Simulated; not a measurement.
# EuS2RbTlH2Ru2, a composed functional: a self-consistent calculation at fixed positions

Program: an electronic-structure code (development build), plane waves with its own PAW datasets. The cell is a stack of two films. It was generated, and needn't be a real material.

## Input

Lengths are in Å, energies in eV and positions fractional. Keys for the starting density, mixing and convergence are left out.

```yaml
crystal:
  lattice:
    - [3.798571, -0.046619, 0.010735]
    - [1.813031, 6.944421, -0.092528]
    - [0.021387, -0.105418, 7.763407]
  atoms:
    - { symbol: Eu, position: [0.901936, 0.523146, 0.509383], spin: 7.0 }
    - { symbol: S, position: [0.285922, 0.743038, 0.355443] }
    - { symbol: S, position: [0.958753, 0.404246, 0.063955] }
    - { symbol: Rb, position: [0.580139, 0.086521, 0.22154] }
    - { symbol: Tl, position: [0.070019, 0.146606, 0.786321] }
    - { symbol: H, position: [0.472608, 0.474991, 0.92474] }
    - { symbol: H, position: [0.749928, 0.837927, 0.657415] }
    - { symbol: Ru, position: [0.333883, 0.62266, 0.693767], spin: 2.0 }
    - { symbol: Ru, position: [0.790431, 0.699991, 0.86397], spin: 2.0 }
kpoints:
  mp_grid: { grid: [5, 3, 3], shift: [0.5, 0.0, 0.0] }
magnetization:
  spin_polarized: true
scf:
  occupations: { method: fermi_dirac }
hamiltonian:
  pseudopotentials: { kind: paw }
  xc: { exchange: { rpbe: 0.86, slater: 0.14 }, correlation: vwn5 }
basis:
  ecutwfc: 420
```

## Result

- Free energy: -37288.2621 eV per cell, -4143.1402 eV per atom (its zero depends on the PAW datasets)
- Energy extrapolated to zero smearing: -37288.1572 eV per cell
- Valence electrons: 85
- k-points at the start of the run: 23
- Spin: collinear
- Total spin moment of the cell: about 5.6 μB

Electrons near each atom are the smooth valence density's integral over a sphere (radii in Å: Eu 1.40, S 1.32, Rb 1.40, Tl 1.40, H 0.66, Ru 1.40). The spheres may overlap, only waves up to 11 Å⁻¹ are summed, and the values aren't ionic charges. The spin moments are the program's own, from other spheres that don't overlap.

| Atom | Electrons | Spin moment, μB |
|---|---|---|
| Eu 1 | 15.20 | 6.34 |
| S 2 | 5.33 | -0.09 |
| S 3 | 5.25 | -0.01 |
| Rb 4 | 7.50 | 0.00 |
| Tl 5 | 11.22 | 0.00 |
| H 6 | 0.53 | 0.00 |
| H 7 | 0.62 | -0.02 |
| Ru 8 | 15.54 | -0.43 |
| Ru 9 | 15.16 | -0.28 |

Long-wave Fourier components of the smooth valence density, as its integral over the cell times exp(-iG·r), in electrons:

| h k l | d, Å | Re | Im |
|---|---|---|---|
| 0 0 1 | 7.761 | -4.73 | 24.4 |
| 0 1 0 | 6.964 | -21.4 | 16.2 |
| 0 1 -1 | 5.256 | 23.7 | 5.38 |
| 0 1 1 | 5.114 | 0.23 | -16.0 |
| 0 0 2 | 3.881 | -10.3 | 5.12 |
| 1 0 0 | 3.687 | 11.3 | 4.69 |
| 1 1 0 | 3.641 | -10.0 | -8.99 |
| 0 2 0 | 3.482 | 0.57 | -28.7 |
| 0 1 -2 | 3.430 | -7.48 | -4.76 |
| 0 1 2 | 3.351 | -21.6 | 4.45 |
| 1 0 1 | 3.346 | 1.66 | 13.0 |
| 1 0 -1 | 3.315 | -4.84 | -1.90 |
| 1 1 -1 | 3.300 | -11.4 | -2.38 |
| 1 1 1 | 3.294 | 3.68 | 3.56 |

This state isn't known to be the ground state.
